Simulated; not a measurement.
# Pt5SbAg, PBE: a self-consistent calculation at fixed positions

Program: an electronic-structure code (development build), plane waves with its own PAW datasets. The cell is a known structure type with other elements put in, at an estimated volume. It was generated, and needn't be a real material.

## Input

Lengths are in Å, energies in eV and positions fractional. Keys for the starting density, mixing and convergence are left out.

```yaml
crystal:
  lattice:
    - [4.073833, 0.0, 0.0]
    - [0.0, 4.073833, 0.0]
    - [0.0, 0.0, 7.349959]
  atoms:
    - { symbol: Pt, position: [0.0, 0.5, 0.27938] }
    - { symbol: Pt, position: [0.5, 0.0, 0.27938] }
    - { symbol: Pt, position: [0.0, 0.5, 0.72062] }
    - { symbol: Pt, position: [0.5, 0.0, 0.72062] }
    - { symbol: Pt, position: [0.0, 0.0, 0.0] }
    - { symbol: Sb, position: [0.0, 0.0, 0.5] }
    - { symbol: Ag, position: [0.5, 0.5, 0.0] }
kpoints:
  mp_grid: { grid: [5, 5, 3], shift: [0.5, 0.5, 0.0] }
magnetization:
  spin_polarized: false
scf:
  occupations: { method: gaussian, width: 0.0292 }
  lower_state_search: "off"
hamiltonian:
  pseudopotentials: { kind: paw }
  xc: pbe
basis:
  ecutwfc: 420
```

## Result

- Free energy: -76690.5388 eV per cell, -10955.7913 eV per atom (its zero depends on the PAW datasets)
- Energy extrapolated to zero smearing: -76690.5383 eV per cell
- Valence electrons: 124
- k-points at the start of the run: 12
- Spin: not polarised

Electrons near each atom are the smooth valence density's integral over a sphere (radii in Å: Pt 1.40, Sb 1.40, Ag 1.40). The spheres may overlap, only waves up to 11 Å⁻¹ are summed, and the values aren't ionic charges.

| Atom | Electrons |
|---|---|
| Pt 1 | 17.02 |
| Pt 2 | 17.02 |
| Pt 3 | 17.02 |
| Pt 4 | 17.02 |
| Pt 5 | 16.87 |
| Sb 6 | 13.58 |
| Ag 7 | 18.14 |

Long-wave Fourier components of the smooth valence density, as its integral over the cell times exp(-iG·r), in electrons:

| h k l | d, Å | Re | Im |
|---|---|---|---|
| 0 0 1 | 7.350 | 8.54 | 0.00 |
| 0 1 0 | 4.074 | 9.26 | 0.00 |
| 1 0 0 | 4.074 | 9.26 | 0.00 |
| 0 0 2 | 3.675 | -10.1 | 0.00 |
| 0 1 1 | 3.563 | -11.6 | 0.00 |
| 0 1 -1 | 3.563 | -11.6 | 0.00 |
| 1 0 1 | 3.563 | -11.6 | 0.00 |
| 1 0 -1 | 3.563 | -11.6 | 0.00 |
| 1 1 0 | 2.881 | -10.5 | 0.00 |
| 1 -1 0 | 2.881 | -10.5 | 0.00 |
| 0 1 2 | 2.729 | 6.27 | 0.00 |
| 0 1 -2 | 2.729 | 6.27 | 0.00 |
| 1 0 2 | 2.729 | 6.27 | 0.00 |
| 1 0 -2 | 2.729 | 6.27 | 0.00 |

This state isn't known to be the ground state.
